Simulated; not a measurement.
# Al2O2Be2, BLYP: a self-consistent calculation at fixed positions

Program: an electronic-structure code (development build), plane waves with its own PAW datasets. The cell is a known structure type with other elements put in, then strained and with its atoms displaced. It was generated, and needn't be a real material.

## Input

Lengths are in Å, energies in eV and positions fractional. Keys for the starting density, mixing and convergence are left out.

```yaml
crystal:
  lattice:
    - [3.129839, 0.020984, 0.015564]
    - [0.020926, 3.114435, 0.024035]
    - [0.032978, 0.051065, 6.761802]
  atoms:
    - { symbol: Al, position: [0.055139, 0.53743, 0.078808] }
    - { symbol: Al, position: [0.473831, 0.039469, 0.907358] }
    - { symbol: O, position: [0.026243, 0.954665, 0.898278] }
    - { symbol: O, position: [0.507382, 0.484382, 0.057992] }
    - { symbol: Be, position: [0.916791, 0.964895, 0.300034] }
    - { symbol: Be, position: [0.516798, 0.47265, 0.693415] }
kpoints:
  mp_grid: { grid: [6, 6, 3], shift: [0.0, 0.5, 0.0] }
magnetization:
  spin_polarized: false
scf:
  occupations: { method: fermi_dirac }
  lower_state_search: "off"
hamiltonian:
  pseudopotentials: { kind: paw }
  xc: blyp
basis:
  ecutwfc: 420
```

## Result

- Free energy: -2395.4626 eV per cell, -399.2438 eV per atom (its zero depends on the PAW datasets)
- Energy extrapolated to zero smearing: -2395.4162 eV per cell
- Valence electrons: 22
- k-points at the start of the run: 54
- Spin: not polarised

Electrons near each atom are the smooth valence density's integral over a sphere (radii in Å: Al 1.40, O 0.95, Be 1.31). The spheres may overlap, only waves up to 11 Å⁻¹ are summed, and the values aren't ionic charges.

| Atom | Electrons |
|---|---|
| Al 1 | 6.20 |
| Al 2 | 6.44 |
| O 3 | 6.20 |
| O 4 | 6.25 |
| Be 5 | 1.73 |
| Be 6 | 1.80 |

Long-wave Fourier components of the smooth valence density, as its integral over the cell times exp(-iG·r), in electrons:

| h k l | d, Å | Re | Im |
|---|---|---|---|
| 0 0 1 | 6.761 | 12.5 | 1.49 |
| 0 0 2 | 3.381 | 4.20 | 1.39 |
| 1 0 0 | 3.130 | -0.15 | -0.62 |
| 0 1 0 | 3.114 | -0.13 | 0.83 |
| 1 0 1 | 2.851 | 0.07 | 1.75 |
| 0 1 1 | 2.845 | -1.19 | 4.40 |
| 1 0 -1 | 2.830 | -1.14 | -3.27 |
| 0 1 -1 | 2.812 | -0.19 | -3.19 |
| 0 1 2 | 2.308 | -2.92 | 6.05 |
| 1 0 2 | 2.308 | -1.01 | 5.66 |
| 1 0 -2 | 2.285 | -2.39 | -5.94 |
| 0 1 -2 | 2.273 | -0.60 | -5.72 |
| 0 0 3 | 2.254 | 0.44 | 0.21 |
| 1 1 0 | 2.222 | 7.47 | 0.85 |

This state isn't known to be the ground state.
